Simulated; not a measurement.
# GeNbRh, PBEsol with spin-orbit coupling: a self-consistent calculation at fixed positions

Program: an electronic-structure code (development build), plane waves with its own PAW datasets. The cell is a known structure type with other elements put in, at an estimated volume. It was generated, and needn't be a real material.

## Input

Lengths are in Å, energies in eV and positions fractional. Keys for the starting density, mixing and convergence are left out.

```yaml
crystal:
  lattice:
    - [0.0, 2.941732, 2.941732]
    - [2.941732, 0.0, 2.941732]
    - [2.941732, 2.941732, 0.0]
  atoms:
    - { symbol: Ge, position: [0.25, 0.25, 0.25] }
    - { symbol: Nb, position: [0.0, 0.0, 0.0], spin: 1, spin_axis: [0.70711, 0.70711, 0.0] }
    - { symbol: Rh, position: [0.5, 0.5, 0.5], spin: 1, spin_axis: [0.70711, 0.70711, 0.0] }
kpoints:
  mp_grid: { grid: [5, 5, 5], shift: [0.0, 0.0, 0.0] }
magnetization:
  noncollinear: true
  spin_orbit: true
scf:
  occupations: { method: cold, width: 0.2421 }
hamiltonian:
  pseudopotentials: { kind: paw_fr }
  xc: pbesol
basis:
  ecutwfc: 420
```

## Result

- Free energy: -15090.7346 eV per cell, -5030.2449 eV per atom (its zero depends on the PAW datasets)
- Energy extrapolated to zero smearing: -15090.7243 eV per cell
- Valence electrons: 44
- k-points at the start of the run: 45
- Spin: spinor wavefunctions, with every site's spin moment under 0.01 μB

Electrons near each atom are the smooth valence density's integral over a sphere (radii in Å: Ge 1.40, Nb 1.40, Rh 1.40). The spheres may overlap, only waves up to 11 Å⁻¹ are summed, and the values aren't ionic charges.

| Atom | Electrons |
|---|---|
| Ge 1 | 13.67 |
| Nb 2 | 11.47 |
| Rh 3 | 16.49 |

Long-wave Fourier components of the smooth valence density, as the integral over the cell of the density times exp(-iG·r), in electrons:

| h k l | d, Å | Re | Im |
|---|---|---|---|
| 0 0 1 | 3.397 | -4.13 | -10.3 |
| 0 1 0 | 3.397 | -4.13 | -10.3 |
| 1 0 0 | 3.397 | -4.13 | -10.3 |
| 1 1 1 | 3.397 | -4.13 | 10.3 |
| 0 1 1 | 2.942 | 7.48 | 0.00 |
| 1 0 1 | 2.942 | 7.48 | 0.00 |
| 1 1 0 | 2.942 | 7.48 | 0.00 |
| 0 1 -1 | 2.080 | 18.5 | 0.00 |
| 1 0 -1 | 2.080 | 18.5 | 0.00 |
| 1 1 2 | 2.080 | 18.5 | 0.00 |
| 1 2 1 | 2.080 | 18.5 | 0.00 |
| 1 -1 0 | 2.080 | 18.5 | 0.00 |
| 2 1 1 | 2.080 | 18.5 | 0.00 |
| 0 1 2 | 1.774 | -2.49 | 6.50 |

This state isn't known to be the ground state.
